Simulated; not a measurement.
# Na2Al2H8, r2SCAN: a self-consistent calculation at fixed positions

Program: an electronic-structure code (development build), plane waves with its own PAW datasets. The cell is strained, with displaced atoms. It was generated, and needn't be a real material.

## Input

Lengths are in Å, energies in eV and positions fractional. Keys for the starting density, mixing and convergence are left out.

```yaml
crystal:
  lattice:
    - [-0.044766, 4.765327, -0.130199]
    - [4.968256, -0.044766, -0.011677]
    - [2.47451, 2.50261, -5.30379]
  atoms:
    - { symbol: Na, position: [0.371185, 0.150332, 0.740422] }
    - { symbol: Na, position: [0.597878, 0.85348, 0.277791] }
    - { symbol: Al, position: [0.912556, 0.626534, 0.730724] }
    - { symbol: Al, position: [0.120152, 0.368033, 0.251766] }
    - { symbol: H, position: [0.661708, 0.313024, 0.897656] }
    - { symbol: H, position: [0.777666, 0.456972, 0.450755] }
    - { symbol: H, position: [0.904035, 0.762806, 0.954677] }
    - { symbol: H, position: [0.308429, 0.135872, 0.401719] }
    - { symbol: H, position: [0.37172, 0.701247, 0.095467] }
    - { symbol: H, position: [0.201926, 0.557624, 0.594044] }
    - { symbol: H, position: [0.043971, 0.226367, 0.082057] }
    - { symbol: H, position: [0.688537, 0.839319, 0.610537] }
kpoints:
  mp_grid: { grid: [4, 4, 4], shift: [0.0, 0.0, 0.5] }
magnetization:
  spin_polarized: false
scf:
  occupations: { method: fermi_dirac, width: 0.01 }
  lower_state_search: "off"
hamiltonian:
  pseudopotentials: { kind: paw }
  xc: r2scan
basis:
  ecutwfc: 500
```

## Result

- Free energy: -4187.0496 eV per cell, -348.9208 eV per atom (its zero depends on the PAW datasets)
- Energy extrapolated to zero smearing: -4187.0496 eV per cell
- Valence electrons: 32
- k-points at the start of the run: 32
- Spin: not polarised

Electrons near each atom are the smooth valence density's integral over a sphere (radii in Å: Na 1.40, Al 1.40, H 0.66). The spheres may overlap, only waves up to 11 Å⁻¹ are summed, and the values aren't ionic charges.

| Atom | Electrons |
|---|---|
| Na 1 | 8.31 |
| Na 2 | 8.36 |
| Al 3 | 2.53 |
| Al 4 | 2.24 |
| H 5 | 0.72 |
| H 6 | 0.68 |
| H 7 | 0.67 |
| H 8 | 0.70 |
| H 9 | 0.70 |
| H 10 | 0.80 |
| H 11 | 0.71 |
| H 12 | 0.69 |

Long-wave Fourier components of the smooth valence density, as the integral over the cell of the density times exp(-iG·r), in electrons:

| h k l | d, Å | Re | Im |
|---|---|---|---|
| 0 0 1 | 5.227 | -1.92 | 0.24 |
| 0 1 1 | 4.496 | 8.69 | -1.17 |
| 0 1 0 | 4.477 | 6.06 | 0.09 |
| 1 0 1 | 4.424 | 8.71 | 0.72 |
| 1 0 0 | 4.245 | -9.08 | -0.83 |
| 1 -1 0 | 3.469 | 0.84 | 0.13 |
| 1 1 1 | 3.405 | -1.47 | -0.13 |
| 1 -1 1 | 2.939 | 13.9 | 0.72 |
| 1 1 2 | 2.911 | 13.8 | -0.63 |
| 1 0 2 | 2.888 | 6.41 | 0.01 |
| 0 1 2 | 2.860 | -8.23 | 1.70 |
| 0 1 -1 | 2.845 | -9.75 | -0.19 |
| 1 -1 -1 | 2.844 | -13.3 | -1.60 |
| 1 1 0 | 2.799 | -13.5 | -1.41 |

This state isn't known to be the ground state.
